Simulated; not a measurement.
# Ga2Cs2H4O8, LDA: a self-consistent calculation at fixed positions

Program: an electronic-structure code (development build), plane waves with its own PAW datasets. The cell is a known structure type with other elements put in, then strained and with its atoms displaced. It was generated, and needn't be a real material.

## Input

Lengths are in Å, energies in eV and positions fractional. Keys for the starting density, mixing and convergence are left out.

```yaml
crystal:
  lattice:
    - [0.018902, 5.588477, 3.895836]
    - [-0.0312, -5.613625, 3.931314]
    - [5.808876, 0.038557, -3.922573]
  atoms:
    - { symbol: Ga, position: [0.003053, 0.991226, 0.996617] }
    - { symbol: Ga, position: [0.755139, 0.25298, 0.507706] }
    - { symbol: Cs, position: [0.503401, 0.491265, 0.997827] }
    - { symbol: Cs, position: [0.257802, 0.731638, 0.488746] }
    - { symbol: H, position: [0.023463, 0.645258, 0.917556] }
    - { symbol: H, position: [0.729034, 0.07166, 0.064066] }
    - { symbol: H, position: [0.821316, 0.979917, 0.573558] }
    - { symbol: H, position: [0.398818, 0.246202, 0.427768] }
    - { symbol: O, position: [0.195905, 0.252841, 0.215862] }
    - { symbol: O, position: [0.028738, 0.961373, 0.754066] }
    - { symbol: O, position: [0.707053, 0.275191, 0.246621] }
    - { symbol: O, position: [0.039813, 0.485753, 0.754481] }
    - { symbol: O, position: [0.016699, 0.767537, 0.051209] }
    - { symbol: O, position: [0.72251, 0.942117, 0.936111] }
    - { symbol: O, position: [0.710024, 0.986787, 0.456405] }
    - { symbol: O, position: [0.545436, 0.285214, 0.577209] }
kpoints:
  mp_grid: { grid: [3, 3, 3], shift: [0.5, 0.0, 0.0] }
magnetization:
  spin_polarized: false
scf:
  occupations: { method: fermi_dirac }
  lower_state_search: "off"
hamiltonian:
  pseudopotentials: { kind: paw }
  xc: lda
basis:
  ecutwfc: 420
```

## Result

- Free energy: -22920.7342 eV per cell, -1432.5459 eV per atom (its zero depends on the PAW datasets)
- Energy extrapolated to zero smearing: -22920.3513 eV per cell
- Valence electrons: 96
- k-points at the start of the run: 14
- Spin: not polarised

Electrons near each atom are the smooth valence density's integral over a sphere (radii in Å: Ga 1.40, Cs 1.40, H 0.66, O 0.95). The spheres may overlap, only waves up to 11 Å⁻¹ are summed, and the values aren't ionic charges.

| Atom | Electrons |
|---|---|
| Ga 1 | 15.20 |
| Ga 2 | 14.58 |
| Cs 3 | 6.66 |
| Cs 4 | 6.66 |
| H 5 | 0.92 |
| H 6 | 0.96 |
| H 7 | 1.09 |
| H 8 | 0.82 |
| O 9 | 5.64 |
| O 10 | 5.53 |
| O 11 | 5.46 |
| O 12 | 5.53 |
| O 13 | 5.77 |
| O 14 | 5.83 |
| O 15 | 5.96 |
| O 16 | 5.79 |

Long-wave Fourier components of the smooth valence density, as its integral over the cell times exp(-iG·r), in electrons:

| h k l | d, Å | Re | Im |
|---|---|---|---|
| 0 0 1 | 5.803 | 1.77 | 2.17 |
| 0 1 -1 | 5.646 | 14.4 | 15.7 |
| 0 1 0 | 5.610 | 14.1 | -12.8 |
| 1 0 0 | 5.608 | 14.5 | 15.5 |
| 1 -1 0 | 5.601 | -0.30 | -0.96 |
| 1 0 -1 | 5.596 | 17.0 | -15.2 |
| 1 -1 1 | 4.048 | 31.7 | -1.92 |
| 1 -1 -1 | 4.012 | 31.1 | -2.43 |
| 1 1 -1 | 3.913 | 0.32 | 0.15 |
| 0 1 -2 | 3.327 | 19.8 | -0.30 |
| 1 0 1 | 3.314 | 15.8 | -2.33 |
| 1 0 -2 | 3.306 | 0.28 | 15.4 |
| 0 1 1 | 3.304 | 0.18 | 16.0 |
| 1 -2 1 | 3.252 | 2.50 | 15.9 |

This state isn't known to be the ground state.
